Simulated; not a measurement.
# C2Cl2F4Pb2, a composed functional: a self-consistent calculation at fixed positions

Program: an electronic-structure code (development build), plane waves with its own PAW datasets. The cell is a known structure type with other elements put in, then strained and with its atoms displaced. It was generated, and needn't be a real material.

## Input

Lengths are in Å, energies in eV and positions fractional. Keys for the starting density, mixing and convergence are left out.

```yaml
crystal:
  lattice:
    - [3.130393, 3.116578, 0.033113]
    - [3.086904, -3.072573, -0.01713]
    - [0.873809, -0.073921, -9.811097]
  atoms:
    - { symbol: C, position: [0.626316, 0.382975, 0.504736] }
    - { symbol: C, position: [0.398682, 0.641484, 0.498802] }
    - { symbol: Cl, position: [0.264617, 0.269086, 0.87094] }
    - { symbol: Cl, position: [0.71838, 0.695273, 0.105028] }
    - { symbol: F, position: [0.796123, 0.339569, 0.615322] }
    - { symbol: F, position: [0.676411, 0.232051, 0.392316] }
    - { symbol: F, position: [0.208156, 0.682116, 0.38629] }
    - { symbol: F, position: [0.354095, 0.785352, 0.60249] }
    - { symbol: Pb, position: [0.751986, 0.76949, 0.776311] }
    - { symbol: Pb, position: [0.227494, 0.224786, 0.224958] }
kpoints:
  mp_grid: { grid: [4, 4, 2], shift: [0.0, 0.0, 0.5] }
magnetization:
  spin_polarized: false
scf:
  occupations: { method: fermi_dirac }
  lower_state_search: "off"
hamiltonian:
  pseudopotentials: { kind: paw }
  xc:
    exchange: { pbe: { weight: 1.0, kappa: 0.827, mu: 0.2421 } }
    correlation: lda
total_charge: 2
basis:
  ecutwfc: 420
```

## Result

- Free energy: -30091.7535 eV per cell, -3009.1754 eV per atom (its zero depends on the PAW datasets)
- Energy extrapolated to zero smearing: -30091.7535 eV per cell
- Valence electrons: 76
- k-points at the start of the run: 16
- Spin: not polarised

Electrons near each atom are the smooth valence density's integral over a sphere (radii in Å: C 1.06, Cl 1.28, F 0.96, Pb 1.40). The spheres may overlap, only waves up to 11 Å⁻¹ are summed, and the values aren't ionic charges.

| Atom | Electrons |
|---|---|
| C 1 | 4.95 |
| C 2 | 5.16 |
| Cl 3 | 6.08 |
| Cl 4 | 6.07 |
| F 5 | 6.82 |
| F 6 | 6.83 |
| F 7 | 6.75 |
| F 8 | 6.95 |
| Pb 9 | 11.60 |
| Pb 10 | 11.57 |

Long-wave Fourier components of the smooth valence density, as its integral over the cell times exp(-iG·r), in electrons:

| h k l | d, Å | Re | Im |
|---|---|---|---|
| 0 0 1 | 9.812 | -14.3 | 0.69 |
| 0 0 2 | 4.906 | -7.93 | 0.32 |
| 1 0 0 | 4.412 | -7.48 | 0.95 |
| 0 1 0 | 4.344 | -7.34 | 0.36 |
| 1 0 1 | 4.101 | -7.57 | -1.48 |
| 0 1 1 | 4.082 | -6.97 | -0.18 |
| 1 0 -1 | 3.951 | 19.0 | 1.22 |
| 0 1 -1 | 3.870 | 16.9 | -0.36 |
| 0 1 2 | 3.375 | -2.64 | 2.86 |
| 1 0 2 | 3.365 | -1.70 | 2.02 |
| 0 0 3 | 3.271 | -5.88 | -0.76 |
| 1 0 -2 | 3.202 | -10.0 | 0.28 |
| 0 1 -2 | 3.142 | -8.71 | 0.86 |
| 1 1 0 | 3.097 | -1.66 | -4.84 |

This state isn't known to be the ground state.
